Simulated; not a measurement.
# Rh2Cr2, revPBE: a self-consistent calculation at fixed positions

Program: an electronic-structure code (development build), plane waves with its own PAW datasets. The cell is a known structure type with other elements put in, then strained and with its atoms displaced. It was generated, and needn't be a real material.

## Input

Lengths are in Å, energies in eV and positions fractional. Keys for the starting density, mixing and convergence are left out.

```yaml
crystal:
  lattice:
    - [4.284822, 0.073274, -0.032585]
    - [0.045529, 2.743166, 0.006181]
    - [-0.035343, 0.010789, 4.638964]
  atoms:
    - { symbol: Rh, position: [0.239235, 0.499248, 0.660246] }
    - { symbol: Rh, position: [0.730339, 0.510554, 0.344183] }
    - { symbol: Cr, position: [0.259807, 0.95955, 0.182427] }
    - { symbol: Cr, position: [0.756049, 0.957741, 0.836759] }
kpoints:
  mp_grid: { grid: [4, 7, 4], shift: [0.5, 0.5, 0.0] }
magnetization:
  spin_polarized: false
scf:
  occupations: { method: fermi_dirac }
  lower_state_search: "off"
hamiltonian:
  pseudopotentials: { kind: paw }
  xc: revpbe
basis:
  ecutwfc: 420
```

## Result

- Free energy: -19578.2477 eV per cell, -4894.5619 eV per atom (its zero depends on the PAW datasets)
- Energy extrapolated to zero smearing: -19578.1543 eV per cell
- Valence electrons: 62
- k-points at the start of the run: 56
- Spin: not polarised

Electrons near each atom are the smooth valence density's integral over a sphere (radii in Å: Rh 1.40, Cr 1.40). The spheres may overlap, only waves up to 11 Å⁻¹ are summed, and the values aren't ionic charges.

| Atom | Electrons |
|---|---|
| Rh 1 | 16.48 |
| Rh 2 | 16.51 |
| Cr 3 | 13.57 |
| Cr 4 | 13.51 |

Long-wave Fourier components of the smooth valence density, as its integral over the cell times exp(-iG·r), in electrons:

| h k l | d, Å | Re | Im |
|---|---|---|---|
| 0 0 1 | 4.638 | -4.28 | -0.44 |
| 1 0 0 | 4.283 | -1.02 | -0.06 |
| 1 0 -1 | 3.171 | -1.19 | -1.84 |
| 1 0 1 | 3.123 | 1.76 | 3.44 |
| 0 1 0 | 2.742 | -2.72 | 5.15 |
| 0 1 1 | 2.366 | 16.6 | 0.98 |
| 0 1 -1 | 2.355 | 15.5 | 2.14 |
| 1 1 0 | 2.345 | -0.39 | -0.07 |
| 0 0 2 | 2.319 | -15.1 | 1.22 |
| 1 -1 0 | 2.275 | 0.92 | 0.15 |
| 2 0 0 | 2.141 | -28.3 | -1.38 |
| 1 1 -1 | 2.097 | 23.6 | 4.17 |
| 1 1 1 | 2.090 | -23.9 | -2.43 |
| 1 0 -2 | 2.053 | 23.8 | 2.36 |

This state isn't known to be the ground state.
